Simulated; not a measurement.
# Ba2Cl2Te2Br, r2SCAN: a self-consistent calculation at fixed positions

Program: an electronic-structure code (development build), plane waves with its own PAW datasets. The cell is a crystal's, with a point defect. It was generated, and needn't be a real material.

## Input

Lengths are in Å, energies in eV and positions fractional. Keys for the starting density, mixing and convergence are left out.

```yaml
crystal:
  lattice:
    - [5.079401, 0.025807, -0.011455]
    - [0.025807, 5.2321, -0.111456]
    - [-0.018908, -0.183971, 8.198219]
  atoms:
    - { symbol: Ba, position: [0.261986, 0.249611, 0.186332] }
    - { symbol: Ba, position: [0.74722, 0.732151, 0.810709] }
    - { symbol: Cl, position: [0.25074, 0.23923, 0.655805] }
    - { symbol: Cl, position: [0.749155, 0.746334, 0.349308] }
    - { symbol: Te, position: [0.730718, 0.252807, 0.992798] }
    - { symbol: Te, position: [0.24822, 0.73572, 0.002238] }
    - { symbol: Br, position: [0.735806, 0.30289, 0.460991] }
kpoints:
  mp_grid: { grid: [4, 4, 3], shift: [0.0, 0.0, 0.0] }
magnetization:
  spin_polarized: false
scf:
  occupations: { method: tetrahedron }
  lower_state_search: "off"
hamiltonian:
  pseudopotentials: { kind: paw }
  xc: r2scan
basis:
  ecutwfc: 500
```

## Result

- Free energy: -30884.2181 eV per cell, -4412.0312 eV per atom (its zero depends on the PAW datasets)
- Valence electrons: 73
- k-points at the start of the run: 26
- Spin: not polarised

Electrons near each atom are the smooth valence density's integral over a sphere (radii in Å: Ba 1.40, Cl 1.28, Te 1.40, Br 1.40). The spheres may overlap, only waves up to 11 Å⁻¹ are summed, and the values aren't ionic charges.

| Atom | Electrons |
|---|---|
| Ba 1 | 7.51 |
| Ba 2 | 7.49 |
| Cl 3 | 6.16 |
| Cl 4 | 6.09 |
| Te 5 | 14.30 |
| Te 6 | 14.31 |
| Br 7 | 5.98 |

Long-wave Fourier components of the smooth valence density, as its integral over the cell times exp(-iG·r), in electrons:

| h k l | d, Å | Re | Im |
|---|---|---|---|
| 0 0 1 | 8.192 | 22.5 | -0.80 |
| 0 1 0 | 5.228 | -3.57 | -5.17 |
| 1 0 0 | 5.079 | -2.54 | 4.81 |
| 0 1 -1 | 4.497 | 2.31 | 3.97 |
| 1 0 -1 | 4.325 | 0.46 | -4.94 |
| 0 1 1 | 4.322 | -2.53 | 4.12 |
| 1 0 1 | 4.309 | -2.68 | -4.24 |
| 0 0 2 | 4.096 | 16.3 | 2.64 |
| 1 1 0 | 3.661 | 7.50 | 0.63 |
| 1 -1 0 | 3.625 | -7.26 | -3.42 |
| 1 1 -1 | 3.385 | 18.2 | 3.74 |
| 1 -1 1 | 3.349 | -19.0 | 1.29 |
| 1 1 1 | 3.301 | 19.3 | 2.36 |
| 0 1 -2 | 3.295 | 8.64 | -1.41 |

This state isn't known to be the ground state.
